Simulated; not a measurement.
# HgS3Cd, PBE with spin-orbit coupling: a self-consistent calculation at fixed positions

Program: an electronic-structure code (development build), plane waves with its own PAW datasets. The cell is a crystal's, with a point defect. It was generated, and needn't be a real material.

## Input

Lengths are in Å, energies in eV and positions fractional. Keys for the starting density, mixing and convergence are left out.

```yaml
crystal:
  lattice:
    - [-0.000125, 0.00042, 4.369766]
    - [5.791095, -5.791175, 2.184159]
    - [5.79145, 5.791404, -2.184492]
  atoms:
    - { symbol: Hg, position: [0.957833, 0.023863, 0.004985] }
    - { symbol: S, position: [0.37432, 0.024054, 0.309575] }
    - { symbol: S, position: [0.192014, 0.987039, 0.702595] }
    - { symbol: S, position: [0.820053, 0.764271, 0.028687] }
    - { symbol: Cd, position: [0.791909, 0.517052, 0.492533] }
kpoints:
  mp_grid: { grid: [5, 3, 3], shift: [0.0, 0.5, 0.5] }
magnetization:
  noncollinear: true
  spin_orbit: true
scf:
  occupations: { method: fermi_dirac }
hamiltonian:
  pseudopotentials: { kind: paw_fr }
  xc: pbe
basis:
  ecutwfc: 420
```

## Result

- Free energy: -24810.4885 eV per cell, -4962.0977 eV per atom (its zero depends on the PAW datasets)
- Energy extrapolated to zero smearing: -24810.2749 eV per cell
- Valence electrons: 58
- k-points at the start of the run: 23
- Spin: spinor wavefunctions, with every site's spin moment under 0.01 μB

Electrons near each atom are the smooth valence density's integral over a sphere (radii in Å: Hg 1.40, S 1.32, Cd 1.40). The spheres may overlap, only waves up to 11 Å⁻¹ are summed, and the values aren't ionic charges.

| Atom | Electrons |
|---|---|
| Hg 1 | 18.40 |
| S 2 | 4.81 |
| S 3 | 4.77 |
| S 4 | 4.91 |
| Cd 5 | 18.49 |

Long-wave Fourier components of the smooth valence density, as its integral over the cell times exp(-iG·r), in electrons:

| h k l | d, Å | Re | Im |
|---|---|---|---|
| 0 0 1 | 8.190 | 1.58 | -2.28 |
| 0 1 0 | 8.190 | 11.0 | 4.28 |
| 0 1 -1 | 5.792 | 32.0 | 0.07 |
| 0 1 1 | 5.791 | 31.6 | 0.79 |
| 0 0 2 | 4.095 | 28.4 | -0.34 |
| 0 2 0 | 4.095 | 33.5 | -7.64 |
| 1 0 0 | 4.089 | 19.1 | 16.4 |
| 1 0 -1 | 4.089 | 10.4 | -8.77 |
| 1 1 0 | 4.088 | 4.66 | -16.7 |
| 1 1 -1 | 4.088 | 17.3 | 15.4 |
| 0 1 -2 | 3.663 | -7.17 | 4.84 |
| 0 2 -1 | 3.663 | -4.77 | 0.10 |
| 0 1 2 | 3.663 | -4.42 | 0.79 |
| 0 2 1 | 3.663 | -7.96 | -0.59 |

A later search on this cell and these settings reached a state 87 meV per atom lower, so the state above isn't the ground state.
